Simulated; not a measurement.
# AlNi, r2SCAN: a self-consistent calculation at fixed positions

Program: an electronic-structure code (development build), plane waves with its own PAW datasets. The cell is disordered. It was generated, and needn't be a real material.

## Input

Lengths are in Å, energies in eV and positions fractional. Keys for the starting density, mixing and convergence are left out.

```yaml
crystal:
  lattice:
    - [3.409234, 0.300166, -0.380763]
    - [-0.669571, 2.760596, -0.855998]
    - [-0.017268, 0.244886, 2.609328]
  atoms:
    - { symbol: Al, position: [0.819171, 0.593569, 0.364022] }
    - { symbol: Ni, position: [0.326093, 0.981388, 0.010003] }
kpoints:
  mp_grid: { grid: [5, 6, 7], shift: [0.0, 0.5, 0.5] }
magnetization:
  spin_polarized: false
scf:
  occupations: { method: fermi_dirac, width: 0.134 }
  lower_state_search: "off"
hamiltonian:
  pseudopotentials: { kind: paw }
  xc: r2scan
basis:
  ecutwfc: 500
```

## Result

- Free energy: -6386.1246 eV per cell, -3193.0623 eV per atom (its zero depends on the PAW datasets)
- Energy extrapolated to zero smearing: -6386.1030 eV per cell
- Valence electrons: 21
- k-points at the start of the run: 105
- Spin: not polarised

Electrons near each atom are the smooth valence density's integral over a sphere (radii in Å: Al 1.40, Ni 1.38). The spheres may overlap, only waves up to 11 Å⁻¹ are summed, and the values aren't ionic charges.

| Atom | Electrons |
|---|---|
| Al 1 | 2.51 |
| Ni 2 | 17.96 |

Long-wave Fourier components of the smooth valence density, as its integral over the cell times exp(-iG·r), in electrons:

| h k l | d, Å | Re | Im |
|---|---|---|---|
| 1 0 0 | 3.392 | -6.30 | -12.1 |
| 0 1 0 | 2.881 | 13.0 | 1.85 |
| 0 0 1 | 2.545 | 12.4 | -0.93 |
| 1 -1 0 | 2.359 | -6.64 | -9.86 |
| 1 0 -1 | 2.181 | -4.46 | -10.2 |
| 0 1 -1 | 2.148 | 10.9 | 2.09 |
| 1 1 0 | 2.062 | -3.64 | -9.89 |
| 1 0 1 | 1.916 | -5.25 | -8.43 |
| 1 1 -1 | 1.825 | -3.00 | -9.18 |
| 1 -1 1 | 1.805 | -5.72 | -7.66 |
| 0 1 1 | 1.733 | 9.03 | 0.46 |
| 2 0 0 | 1.696 | -5.05 | 7.19 |
| 1 -1 -1 | 1.664 | -4.57 | -7.73 |
| 2 -1 0 | 1.556 | -4.06 | 7.21 |

This state isn't known to be the ground state.
